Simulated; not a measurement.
# Au2Se8Cu2S, r2SCAN: a self-consistent calculation at fixed positions

Program: an electronic-structure code (development build), plane waves with its own PAW datasets. The cell is a crystal's, with a point defect. It was generated, and needn't be a real material.

## Input

Lengths are in Å, energies in eV and positions fractional. Keys for the starting density, mixing and convergence are left out.

```yaml
crystal:
  lattice:
    - [4.388318, -0.029738, -0.02103]
    - [-0.051287, 7.718759, -0.070308]
    - [-0.517479, -0.073094, 8.343271]
  atoms:
    - { symbol: Au, position: [0.499833, 0.997427, 0.008659] }
    - { symbol: Au, position: [0.487717, 0.504939, 0.005835] }
    - { symbol: Se, position: [0.081992, 0.24693, 0.641012] }
    - { symbol: Se, position: [0.911313, 0.754656, 0.3693] }
    - { symbol: Se, position: [0.421808, 0.008058, 0.695895] }
    - { symbol: Se, position: [0.572848, 0.506543, 0.291987] }
    - { symbol: Se, position: [0.590304, 0.004616, 0.306284] }
    - { symbol: Se, position: [0.403905, 0.504698, 0.685626] }
    - { symbol: Cu, position: [0.968578, 0.25818, 0.338263] }
    - { symbol: Cu, position: [0.040931, 0.769106, 0.65209] }
    - { symbol: Se, position: [0.131412, 0.252565, 0.065218] }
    - { symbol: Se, position: [0.855567, 0.755684, 0.941264] }
    - { symbol: S, position: [0.985457, 0.045575, 0.861133] }
kpoints:
  mp_grid: { grid: [4, 3, 2], shift: [0.5, 0.5, 0.0] }
magnetization:
  spin_polarized: false
scf:
  occupations: { method: cold, width: 0.0508 }
  lower_state_search: "off"
hamiltonian:
  pseudopotentials: { kind: paw }
  xc: r2scan
basis:
  ecutwfc: 500
```

## Result

- Free energy: -84316.6791 eV per cell, -6485.8984 eV per atom (its zero depends on the PAW datasets)
- Energy extrapolated to zero smearing: -84316.6787 eV per cell
- Valence electrons: 210
- k-points at the start of the run: 12
- Spin: not polarised

Electrons near each atom are the smooth valence density's integral over a sphere (radii in Å: Au 1.40, Se 1.40, Cu 1.40, S 1.32). The spheres may overlap, only waves up to 11 Å⁻¹ are summed, and the values aren't ionic charges.

| Atom | Electrons |
|---|---|
| Au 1 | 18.04 |
| Au 2 | 17.91 |
| Se 3 | 15.06 |
| Se 4 | 14.96 |
| Se 5 | 15.07 |
| Se 6 | 15.04 |
| Se 7 | 15.01 |
| Se 8 | 14.92 |
| Cu 9 | 18.37 |
| Cu 10 | 18.44 |
| Se 11 | 15.12 |
| Se 12 | 15.08 |
| S 13 | 5.53 |

Long-wave Fourier components of the smooth valence density, as its integral over the cell times exp(-iG·r), in electrons:

| h k l | d, Å | Re | Im |
|---|---|---|---|
| 0 0 1 | 8.340 | 6.69 | 1.23 |
| 0 1 0 | 7.717 | 7.18 | -0.85 |
| 0 1 -1 | 5.717 | 18.5 | -7.70 |
| 0 1 1 | 5.613 | -15.4 | 5.07 |
| 1 0 0 | 4.378 | 0.76 | -1.36 |
| 0 0 2 | 4.170 | -9.21 | -2.72 |
| 1 0 -1 | 3.988 | -60.0 | -3.31 |
| 0 2 0 | 3.859 | -0.61 | 0.97 |
| 1 -1 0 | 3.832 | 29.0 | 6.52 |
| 1 1 0 | 3.784 | -19.0 | 0.81 |
| 1 0 1 | 3.774 | 3.86 | 5.03 |
| 0 1 -2 | 3.697 | 10.7 | 1.19 |
| 0 1 2 | 3.641 | -11.7 | 8.53 |
| 1 -1 -1 | 3.549 | -1.58 | 0.77 |

This state isn't known to be the ground state.
